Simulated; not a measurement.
# P2, a composed functional: a self-consistent calculation at fixed positions

Program: an electronic-structure code (development build), plane waves with its own PAW datasets. The cell is a known structure type with other elements put in, at an estimated volume. It was generated, and needn't be a real material.

## Input

Lengths are in Å, energies in eV and positions fractional. Keys for the starting density, mixing and convergence are left out.

```yaml
crystal:
  lattice:
    - [1.777239, 3.078265, 0.0]
    - [-1.777239, 3.078265, 0.0]
    - [0.0, -2.052177, 3.323831]
  atoms:
    - { symbol: P, position: [0.22707, 0.22707, 0.68121] }
    - { symbol: P, position: [0.77293, 0.77293, 0.31879] }
kpoints:
  mp_grid: { grid: [6, 6, 5], shift: [0.5, 0.5, 0.0] }
magnetization:
  spin_polarized: false
scf:
  occupations: { method: fermi_dirac, width: 0.1302 }
  lower_state_search: "off"
hamiltonian:
  pseudopotentials: { kind: paw }
  xc: { exchange: { b88: 0.6, pbe: 0.4 }, correlation: pbe }
basis:
  ecutwfc: 420
```

## Result

- Free energy: -1514.8851 eV per cell, -757.4426 eV per atom (its zero depends on the PAW datasets)
- Energy extrapolated to zero smearing: -1514.8762 eV per cell
- Valence electrons: 10
- k-points at the start of the run: 54
- Spin: not polarised

Electrons near each atom are the smooth valence density's integral over a sphere (radii in Å: P 1.39). The spheres may overlap, only waves up to 11 Å⁻¹ are summed, and the values aren't ionic charges.

| Atom | Electrons |
|---|---|
| P 1 | 4.44 |
| P 2 | 4.44 |

Long-wave Fourier components of the smooth valence density, as its integral over the cell times exp(-iG·r), in electrons:

| h k l | d, Å | Re | Im |
|---|---|---|---|
| 0 0 1 | 3.324 | -1.69 | 0.00 |
| 0 1 0 | 2.941 | 0.47 | 0.00 |
| 1 0 0 | 2.941 | 0.47 | 0.00 |
| 1 1 -1 | 2.941 | 0.48 | 0.00 |
| 0 1 -1 | 2.619 | -2.34 | 0.00 |
| 1 0 -1 | 2.619 | -2.34 | 0.00 |
| 1 1 0 | 2.619 | -2.34 | 0.00 |
| 1 1 -2 | 1.937 | 0.35 | 0.00 |
| 0 1 1 | 1.937 | 0.36 | 0.00 |
| 1 0 1 | 1.937 | 0.36 | 0.00 |
| 1 2 -1 | 1.777 | 0.09 | 0.00 |
| 2 1 -1 | 1.777 | 0.09 | 0.00 |
| 1 -1 0 | 1.777 | 0.10 | 0.00 |
| 0 1 -2 | 1.674 | -0.10 | 0.00 |

This state isn't known to be the ground state.
